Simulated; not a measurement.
# Br6C2H2, PBEsol: a self-consistent calculation at fixed positions

Program: an electronic-structure code (development build), plane waves with its own PAW datasets. The cell is a slab in vacuum. It was generated, and needn't be a real material.

## Input

Lengths are in Å, energies in eV and positions fractional. Keys for the starting density, mixing and convergence are left out.

```yaml
crystal:
  lattice:
    - [7.26947, 0.0, 0.0]
    - [0.020202, -6.385669, 0.0]
    - [0.0, 0.0, 18.071071]
  atoms:
    - { symbol: Br, position: [0.018737, 0.399562, 0.261807] }
    - { symbol: Br, position: [0.516024, 0.765785, 0.073579] }
    - { symbol: Br, position: [0.000934, 0.974314, 0.167809] }
    - { symbol: Br, position: [0.498904, 0.299586, 0.153375] }
    - { symbol: Br, position: [0.999123, 0.412383, 0.037707] }
    - { symbol: Br, position: [0.50944, 0.716806, 0.25035] }
    - { symbol: C, position: [0.090093, 0.099088, 0.259835] }
    - { symbol: C, position: [0.584834, 0.595174, 0.152004] }
    - { symbol: H, position: [0.249085, 0.103626, 0.259447] }
    - { symbol: H, position: [0.7326, 0.589571, 0.156088] }
kpoints:
  mp_grid: { grid: [3, 3, 1], shift: [0.5, 0.0, 0.0] }
magnetization:
  spin_polarized: false
scf:
  occupations: { method: fermi_dirac }
  lower_state_search: "off"
hamiltonian:
  pseudopotentials: { kind: paw }
  xc: pbesol
basis:
  ecutwfc: 420
```

## Result

- Free energy: -16939.4592 eV per cell, -1693.9459 eV per atom (its zero depends on the PAW datasets)
- Energy extrapolated to zero smearing: -16939.3475 eV per cell
- Valence electrons: 52
- k-points at the start of the run: 5
- Spin: not polarised

Electrons near each atom are the smooth valence density's integral over a sphere (radii in Å: Br 1.40, C 1.06, H 0.66). The spheres may overlap, only waves up to 11 Å⁻¹ are summed, and the values aren't ionic charges.

| Atom | Electrons |
|---|---|
| Br 1 | 6.04 |
| Br 2 | 6.23 |
| Br 3 | 6.03 |
| Br 4 | 6.09 |
| Br 5 | 5.82 |
| Br 6 | 6.10 |
| C 7 | 3.68 |
| C 8 | 4.02 |
| H 9 | 0.76 |
| H 10 | 0.88 |

Long-wave Fourier components of the smooth valence density, as its integral over the cell times exp(-iG·r), in electrons:

| h k l | d, Å | Re | Im |
|---|---|---|---|
| 0 0 1 | 18.071 | 22.1 | -38.6 |
| 0 0 2 | 9.036 | -14.6 | -22.1 |
| 1 0 0 | 7.269 | -0.09 | 0.14 |
| 1 0 1 | 6.744 | -2.92 | 2.87 |
| 1 0 -1 | 6.744 | -1.57 | 1.57 |
| 0 1 0 | 6.386 | -6.55 | 0.07 |
| 0 0 3 | 6.024 | -7.68 | 3.69 |
| 0 1 1 | 6.021 | -4.67 | 3.82 |
| 0 1 -1 | 6.021 | -4.22 | -1.55 |
| 1 0 2 | 5.664 | 2.32 | 8.56 |
| 1 0 -2 | 5.664 | -3.89 | -3.79 |
| 0 1 2 | 5.215 | -0.96 | 3.12 |
| 0 1 -2 | 5.215 | -4.43 | -0.29 |
| 1 1 0 | 4.805 | -0.66 | -16.2 |

This state isn't known to be the ground state.
